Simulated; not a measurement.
# Na3Mg2Pb2, r2SCAN: a self-consistent calculation at fixed positions

Program: an electronic-structure code (development build), plane waves with its own PAW datasets. The cell is a crystal's, with a point defect. It was generated, and needn't be a real material.

## Input

Lengths are in Å, energies in eV and positions fractional. Keys for the starting density, mixing and convergence are left out.

```yaml
crystal:
  lattice:
    - [4.931936, -0.02763, 0.067546]
    - [-2.489896, 4.616517, -0.09677]
    - [0.134444, -0.144788, 10.529194]
  atoms:
    - { symbol: Na, position: [0.326306, 0.697024, 0.575131] }
    - { symbol: Na, position: [0.679152, 0.345602, 0.095414] }
    - { symbol: Na, position: [0.334487, 0.637524, 0.928465] }
    - { symbol: Mg, position: [0.96587, 0.982904, 0.235096] }
    - { symbol: Mg, position: [0.983821, 0.99822, 0.751518] }
    - { symbol: Pb, position: [0.323901, 0.640519, 0.252244] }
    - { symbol: Pb, position: [0.643027, 0.312025, 0.729319] }
kpoints:
  mp_grid: { grid: [4, 4, 2], shift: [0.0, 0.0, 0.5] }
magnetization:
  spin_polarized: false
scf:
  occupations: { method: gaussian, width: 0.1549 }
  lower_state_search: "off"
hamiltonian:
  pseudopotentials: { kind: paw }
  xc: r2scan
basis:
  ecutwfc: 500
```

## Result

- Free energy: -32160.7873 eV per cell, -4594.3982 eV per atom (its zero depends on the PAW datasets)
- Energy extrapolated to zero smearing: -32160.7648 eV per cell
- Valence electrons: 75
- k-points at the start of the run: 16
- Spin: not polarised

Electrons near each atom are the smooth valence density's integral over a sphere (radii in Å: Na 1.40, Mg 1.40, Pb 1.40). The spheres may overlap, only waves up to 11 Å⁻¹ are summed, and the values aren't ionic charges.

| Atom | Electrons |
|---|---|
| Na 1 | 8.19 |
| Na 2 | 8.25 |
| Na 3 | 8.21 |
| Mg 4 | 8.78 |
| Mg 5 | 8.80 |
| Pb 6 | 12.11 |
| Pb 7 | 12.11 |

Long-wave Fourier components of the smooth valence density, as its integral over the cell times exp(-iG·r), in electrons:

| h k l | d, Å | Re | Im |
|---|---|---|---|
| 0 0 1 | 10.523 | 6.31 | 2.73 |
| 0 0 2 | 5.262 | -26.8 | -11.5 |
| 0 1 0 | 4.601 | -6.07 | 5.99 |
| 1 -1 0 | 4.365 | -4.46 | 8.03 |
| 1 0 0 | 4.327 | -5.52 | -4.91 |
| 0 1 -1 | 4.259 | -13.0 | -6.89 |
| 0 1 1 | 4.174 | 4.30 | -3.15 |
| 1 -1 1 | 4.084 | 9.34 | -4.61 |
| 1 0 1 | 4.017 | -7.15 | 2.00 |
| 1 0 -1 | 3.988 | 4.52 | 7.63 |
| 1 -1 -1 | 3.981 | -7.48 | -0.69 |
| 0 1 -2 | 3.511 | -5.52 | 3.88 |
| 0 0 3 | 3.508 | 0.16 | 7.18 |
| 1 -1 2 | 3.421 | -21.3 | 7.87 |

This state isn't known to be the ground state.
